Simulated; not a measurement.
# Pd2Ge4, r2SCANh: a self-consistent calculation at fixed positions

Program: an electronic-structure code (development build), plane waves with its own PAW datasets. The cell is a known structure type with other elements put in, at an estimated volume. It was generated, and needn't be a real material.

## Input

Lengths are in Å, energies in eV and positions fractional. Keys for the starting density, mixing and convergence are left out.

```yaml
crystal:
  lattice:
    - [-4.299336, 2.491589, 0.0]
    - [0.0, 2.491589, 4.449155]
    - [4.299336, 2.491589, 0.0]
  atoms:
    - { symbol: Pd, position: [0.0, 0.0, 0.0] }
    - { symbol: Pd, position: [0.75, 0.5, 0.25] }
    - { symbol: Ge, position: [0.667, 0.0, 0.333] }
    - { symbol: Ge, position: [0.333, 0.0, 0.667] }
    - { symbol: Ge, position: [0.083, 0.5, 0.917] }
    - { symbol: Ge, position: [0.417, 0.5, 0.583] }
kpoints:
  mp_grid: { grid: [3, 2, 3], shift: [0, 0, 0] }
magnetization:
  spin_polarized: false
scf:
  occupations: { method: fermi_dirac }
hamiltonian:
  pseudopotentials: { kind: paw }
  xc: r2scanh
basis:
  ecutwfc: 500
```

## Result

The hybrid ran on the mesh above. Its free energy and density were then corrected to a 5×4×5 mesh, by adding the change that an r2SCAN run showed between the two meshes.

- Free energy: -31179.7512 eV per cell, -5196.6252 eV per atom (its zero depends on the PAW datasets)
- Valence electrons: 92
- k-points at the start of the run: 8
- Spin: not polarised

Electrons near each atom are the smooth valence density's integral over a sphere (radii in Å: Pd 1.40, Ge 1.40). The spheres may overlap, only waves up to 11 Å⁻¹ are summed, and the values aren't ionic charges.

| Atom | Electrons |
|---|---|
| Pd 1 | 17.35 |
| Pd 2 | 17.35 |
| Ge 3 | 12.93 |
| Ge 4 | 12.94 |
| Ge 5 | 12.93 |
| Ge 6 | 12.94 |

Long-wave Fourier components of the smooth valence density, as its integral over the cell times exp(-iG·r), in electrons:

| h k l | d, Å | Re | Im |
|---|---|---|---|
| 0 0 1 | 3.880 | 2.85 | -2.85 |
| 0 1 1 | 3.880 | 2.86 | 2.86 |
| 1 0 0 | 3.880 | 2.85 | 2.85 |
| 1 1 0 | 3.880 | 2.86 | -2.86 |
| 1 1 -1 | 3.092 | 4.19 | 0.00 |
| 1 -1 -1 | 3.092 | 4.19 | 0.00 |
| 0 1 -1 | 2.444 | 1.20 | -1.20 |
| 0 2 1 | 2.444 | 1.20 | -1.20 |
| 1 2 0 | 2.444 | 1.20 | 1.20 |
| 1 -1 0 | 2.444 | 1.20 | -1.20 |
| 1 0 -2 | 2.393 | 26.1 | -26.1 |
| 1 -1 -2 | 2.393 | 26.1 | 26.1 |
| 2 0 -1 | 2.393 | 26.1 | -26.1 |
| 2 1 -1 | 2.393 | 26.1 | 26.1 |

This state isn't known to be the ground state.
